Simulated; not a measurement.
# Mn4Se4SnCdRh, r2SCAN: a self-consistent calculation at fixed positions

Program: an electronic-structure code (development build), plane waves with its own PAW datasets. The cell is a stack of two films. It was generated, and needn't be a real material.

## Input

Lengths are in Å, energies in eV and positions fractional. Keys for the starting density, mixing and convergence are left out.

```yaml
crystal:
  lattice:
    - [4.232311, -0.013636, -0.016901]
    - [2.104347, 3.627224, -0.004919]
    - [-0.066881, 0.016139, 16.616325]
  atoms:
    - { symbol: Mn, position: [0.533987, 0.43637, 0.060745] }
    - { symbol: Mn, position: [0.864792, 0.750123, 0.245927] }
    - { symbol: Mn, position: [0.227984, 0.046936, 0.41453] }
    - { symbol: Mn, position: [0.558027, 0.386926, 0.59513] }
    - { symbol: Se, position: [0.887226, 0.722177, 0.118406] }
    - { symbol: Se, position: [0.235219, 0.07342, 0.297042] }
    - { symbol: Se, position: [0.565822, 0.401342, 0.466658] }
    - { symbol: Se, position: [0.882489, 0.72422, 0.646435] }
    - { symbol: Sn, position: [0.646816, 0.450066, 0.851403] }
    - { symbol: Cd, position: [0.277947, 0.11328, 0.784119] }
    - { symbol: Rh, position: [0.957374, 0.782624, 0.913012] }
kpoints:
  mp_grid: { grid: [5, 5, 1], shift: [0.0, 0.0, 0.0] }
magnetization:
  spin_polarized: false
scf:
  occupations: { method: fermi_dirac }
  lower_state_search: "off"
hamiltonian:
  pseudopotentials: { kind: paw }
  xc: r2scan
basis:
  ecutwfc: 500
```

## Result

- Free energy: -58241.5134 eV per cell, -5294.6830 eV per atom (its zero depends on the PAW datasets)
- Energy extrapolated to zero smearing: -58241.3011 eV per cell
- Valence electrons: 175
- k-points at the start of the run: 13
- Spin: not polarised

Electrons near each atom are the smooth valence density's integral over a sphere (radii in Å: Mn 1.40, Se 1.40, Sn 1.40, Cd 1.40, Rh 1.40). The spheres may overlap, only waves up to 11 Å⁻¹ are summed, and the values aren't ionic charges.

| Atom | Electrons |
|---|---|
| Mn 1 | 13.95 |
| Mn 2 | 14.53 |
| Mn 3 | 14.86 |
| Mn 4 | 14.50 |
| Se 5 | 15.28 |
| Se 6 | 15.62 |
| Se 7 | 15.29 |
| Se 8 | 15.00 |
| Sn 9 | 12.50 |
| Cd 10 | 18.79 |
| Rh 11 | 16.13 |

Long-wave Fourier components of the smooth valence density, as its integral over the cell times exp(-iG·r), in electrons:

| h k l | d, Å | Re | Im |
|---|---|---|---|
| 0 0 1 | 16.616 | -2.16 | 2.91 |
| 0 0 2 | 8.308 | -6.98 | 7.98 |
| 0 0 3 | 5.539 | -10.7 | 0.22 |
| 0 0 4 | 4.154 | -19.0 | -13.8 |
| 1 0 0 | 3.668 | -0.94 | 8.73 |
| 1 1 0 | 3.647 | -4.43 | 6.10 |
| 0 1 0 | 3.634 | -6.44 | 7.11 |
| 1 0 -1 | 3.587 | 18.9 | 21.4 |
| 1 0 1 | 3.575 | 11.6 | 3.50 |
| 1 1 -1 | 3.567 | -3.58 | 9.47 |
| 1 1 1 | 3.558 | -10.7 | 22.0 |
| 0 1 1 | 3.551 | 3.14 | 11.6 |
| 0 1 -1 | 3.549 | -16.3 | 31.1 |
| 1 0 -2 | 3.365 | -52.8 | 13.3 |

This state isn't known to be the ground state.
